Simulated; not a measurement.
# RhCuAs2, HSE06: a self-consistent calculation at fixed positions

Program: an electronic-structure code (development build), plane waves with its own PAW datasets. The cell is a known structure type with other elements put in, at an estimated volume. It was generated, and needn't be a real material.

## Input

Lengths are in Å, energies in eV and positions fractional. Keys for the starting density, mixing and convergence are left out.

```yaml
crystal:
  lattice:
    - [3.691209, 0.0, 0.0]
    - [-1.845604, 3.196683, 0.0]
    - [0.0, -2.131118, 6.868253]
  atoms:
    - { symbol: Rh, position: [0.5, 0.0, 0.5] }
    - { symbol: Cu, position: [0.0, 0.0, 0.0] }
    - { symbol: As, position: [0.111, 0.222, 0.333] }
    - { symbol: As, position: [0.889, 0.778, 0.667] }
kpoints:
  mp_grid: { grid: [3, 4, 2], shift: [0, 0, 0] }
magnetization:
  spin_polarized: false
scf:
  occupations: { method: fermi_dirac }
hamiltonian:
  pseudopotentials: { kind: paw }
  xc: hse06
basis:
  ecutwfc: 420
```

## Result

The hybrid ran on the mesh above. Its free energy and density were then corrected to a 6×6×3 mesh, by adding the change that a PBE run showed between the two meshes.

- Free energy: -22743.3535 eV per cell, -5685.8384 eV per atom (its zero depends on the PAW datasets)
- Valence electrons: 66
- k-points at the start of the run: 14
- Spin: not polarised

Electrons near each atom are the smooth valence density's integral over a sphere (radii in Å: Rh 1.40, Cu 1.40, As 1.40). The spheres may overlap, only waves up to 11 Å⁻¹ are summed, and the values aren't ionic charges.

| Atom | Electrons |
|---|---|
| Rh 1 | 16.78 |
| Cu 2 | 18.51 |
| As 3 | 14.30 |
| As 4 | 14.30 |

Long-wave Fourier components of the smooth valence density, as its integral over the cell times exp(-iG·r), in electrons:

| h k l | d, Å | Re | Im |
|---|---|---|---|
| 0 0 1 | 6.868 | -11.1 | 0.00 |
| 0 0 2 | 3.434 | 16.3 | 0.00 |
| 0 1 -1 | 3.159 | 19.6 | 0.00 |
| 1 -1 0 | 3.159 | 19.6 | 0.00 |
| 1 0 0 | 3.159 | 19.6 | 0.00 |
| 1 -1 1 | 3.053 | 29.2 | 0.00 |
| 0 1 0 | 3.053 | 29.2 | 0.00 |
| 1 0 -1 | 3.053 | 29.2 | 0.00 |
| 0 1 -2 | 2.716 | 6.23 | 0.00 |
| 1 0 1 | 2.716 | 6.20 | 0.00 |
| 1 -1 -1 | 2.716 | 6.21 | 0.00 |
| 1 -1 2 | 2.526 | -12.2 | 0.00 |
| 0 1 1 | 2.526 | -12.2 | 0.00 |
| 1 0 -2 | 2.526 | -12.2 | 0.00 |

This state isn't known to be the ground state.
